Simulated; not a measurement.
# W4Al4B4, PBE: a self-consistent calculation at fixed positions

Program: an electronic-structure code (development build), plane waves with its own PAW datasets. The cell is a slab in vacuum. It was generated, and needn't be a real material.

## Input

Lengths are in Å, energies in eV and positions fractional. Keys for the starting density, mixing and convergence are left out.

```yaml
crystal:
  lattice:
    - [3.136905, 0.0, 0.0]
    - [0.158692, -3.15503, 0.0]
    - [0.0, 0.0, 21.542559]
  atoms:
    - { symbol: W, position: [0.115415, 0.723028, 0.102562] }
    - { symbol: W, position: [0.647058, 0.761248, 0.424492] }
    - { symbol: W, position: [0.54525, 0.295227, 0.31467] }
    - { symbol: W, position: [0.187641, 0.297579, 0.642831] }
    - { symbol: Al, position: [0.65028, 0.257532, 0.176912] }
    - { symbol: Al, position: [0.116176, 0.290183, 0.491428] }
    - { symbol: Al, position: [0.102868, 0.796206, 0.230107] }
    - { symbol: Al, position: [0.680644, 0.800059, 0.557718] }
    - { symbol: B, position: [0.542078, 0.267204, 0.068619] }
    - { symbol: B, position: [0.174052, 0.234911, 0.390371] }
    - { symbol: B, position: [0.566615, 0.783439, 0.016227] }
    - { symbol: B, position: [0.147465, 0.806458, 0.344801] }
kpoints:
  mp_grid: { grid: [6, 6, 1], shift: [0.5, 0.0, 0.0] }
magnetization:
  spin_polarized: false
scf:
  occupations: { method: fermi_dirac }
  lower_state_search: "off"
hamiltonian:
  pseudopotentials: { kind: paw }
  xc: pbe
basis:
  ecutwfc: 420
```

## Result

- Free energy: -44306.7734 eV per cell, -3692.2311 eV per atom (its zero depends on the PAW datasets)
- Energy extrapolated to zero smearing: -44306.7023 eV per cell
- Valence electrons: 80
- k-points at the start of the run: 18
- Spin: not polarised

Electrons near each atom are the smooth valence density's integral over a sphere (radii in Å: W 1.40, Al 1.40, B 1.15). The spheres may overlap, only waves up to 11 Å⁻¹ are summed, and the values aren't ionic charges.

| Atom | Electrons |
|---|---|
| W 1 | 12.73 |
| W 2 | 12.94 |
| W 3 | 13.00 |
| W 4 | 11.97 |
| Al 5 | 2.72 |
| Al 6 | 2.73 |
| Al 7 | 2.60 |
| Al 8 | 2.33 |
| B 9 | 3.12 |
| B 10 | 3.64 |
| B 11 | 2.44 |
| B 12 | 3.55 |

Long-wave Fourier components of the smooth valence density, as its integral over the cell times exp(-iG·r), in electrons:

| h k l | d, Å | Re | Im |
|---|---|---|---|
| 0 0 1 | 21.543 | -17.6 | -27.0 |
| 0 0 2 | 10.771 | 3.90 | -6.77 |
| 0 0 3 | 7.181 | 17.1 | -16.0 |
| 0 0 4 | 5.386 | -22.9 | -4.50 |
| 0 0 5 | 4.309 | -6.33 | -10.7 |
| 0 0 6 | 3.590 | -1.81 | 15.5 |
| 0 1 0 | 3.155 | -4.21 | 0.34 |
| 1 0 0 | 3.133 | -4.20 | -5.12 |
| 0 1 1 | 3.122 | 6.78 | 7.02 |
| 0 1 -1 | 3.122 | -5.91 | 6.51 |
| 1 0 1 | 3.100 | 11.2 | 3.50 |
| 1 0 -1 | 3.100 | 0.87 | -10.4 |
| 0 0 7 | 3.078 | -1.71 | 0.70 |
| 0 1 2 | 3.028 | 0.54 | 14.6 |

This state isn't known to be the ground state.
